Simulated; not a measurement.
# Cu2Ca2Ge2, BLYP: a self-consistent calculation at fixed positions

Program: an electronic-structure code (development build), plane waves with its own PAW datasets. The cell is a known structure type with other elements put in, at an estimated volume. It was generated, and needn't be a real material.

## Input

Lengths are in Å, energies in eV and positions fractional. Keys for the starting density, mixing and convergence are left out.

```yaml
crystal:
  lattice:
    - [4.28997894, 0.0, 0.0]
    - [0.0, 4.28997894, 0.0]
    - [0.0, 0.0, 7.37308372]
  atoms:
    - { symbol: Cu, position: [0.0, 0.0, 0.0] }
    - { symbol: Cu, position: [0.5, 0.5, 0.0] }
    - { symbol: Ca, position: [0.5, 0.0, 0.6616] }
    - { symbol: Ca, position: [0.0, 0.5, 0.3384] }
    - { symbol: Ge, position: [0.5, 0.0, 0.2197] }
    - { symbol: Ge, position: [0.0, 0.5, 0.7803] }
kpoints:
  mp_grid: { grid: [4, 4, 3], shift: [0.0, 0.0, 0.5] }
magnetization:
  spin_polarized: false
scf:
  occupations: { method: fermi_dirac }
  lower_state_search: "off"
hamiltonian:
  pseudopotentials: { kind: paw }
  xc: blyp
basis:
  ecutwfc: 420
```

## Result

- Free energy: -25526.5779 eV per cell, -4254.4296 eV per atom (its zero depends on the PAW datasets)
- Energy extrapolated to zero smearing: -25526.5200 eV per cell
- Valence electrons: 86
- k-points at the start of the run: 12
- Spin: not polarised

Electrons near each atom are the smooth valence density's integral over a sphere (radii in Å: Cu 1.40, Ca 1.40, Ge 1.40). The spheres may overlap, only waves up to 11 Å⁻¹ are summed, and the values aren't ionic charges.

| Atom | Electrons |
|---|---|
| Cu 1 | 18.35 |
| Cu 2 | 18.35 |
| Ca 3 | 8.45 |
| Ca 4 | 8.45 |
| Ge 5 | 12.87 |
| Ge 6 | 12.87 |

Long-wave Fourier components of the smooth valence density, as the integral over the cell of the density times exp(-iG·r), in electrons:

| h k l | d, Å | Re | Im |
|---|---|---|---|
| 0 0 1 | 7.373 | 31.9 | 0.00 |
| 0 1 1 | 3.708 | 0.00 | -10.2 |
| 0 1 -1 | 3.708 | 0.00 | 10.2 |
| 1 0 1 | 3.708 | 0.00 | 10.2 |
| 1 0 -1 | 3.708 | 0.00 | -10.2 |
| 0 0 2 | 3.687 | 5.59 | 0.00 |
| 1 1 0 | 3.034 | -1.48 | 0.00 |
| 1 -1 0 | 3.034 | -1.48 | 0.00 |
| 1 1 1 | 2.805 | 30.4 | 0.00 |
| 1 1 -1 | 2.805 | 30.4 | 0.00 |
| 1 -1 1 | 2.805 | 30.4 | 0.00 |
| 1 -1 -1 | 2.805 | 30.4 | 0.00 |
| 0 1 2 | 2.796 | 0.00 | -16.2 |
| 0 1 -2 | 2.796 | 0.00 | 16.2 |

This state isn't known to be the ground state.
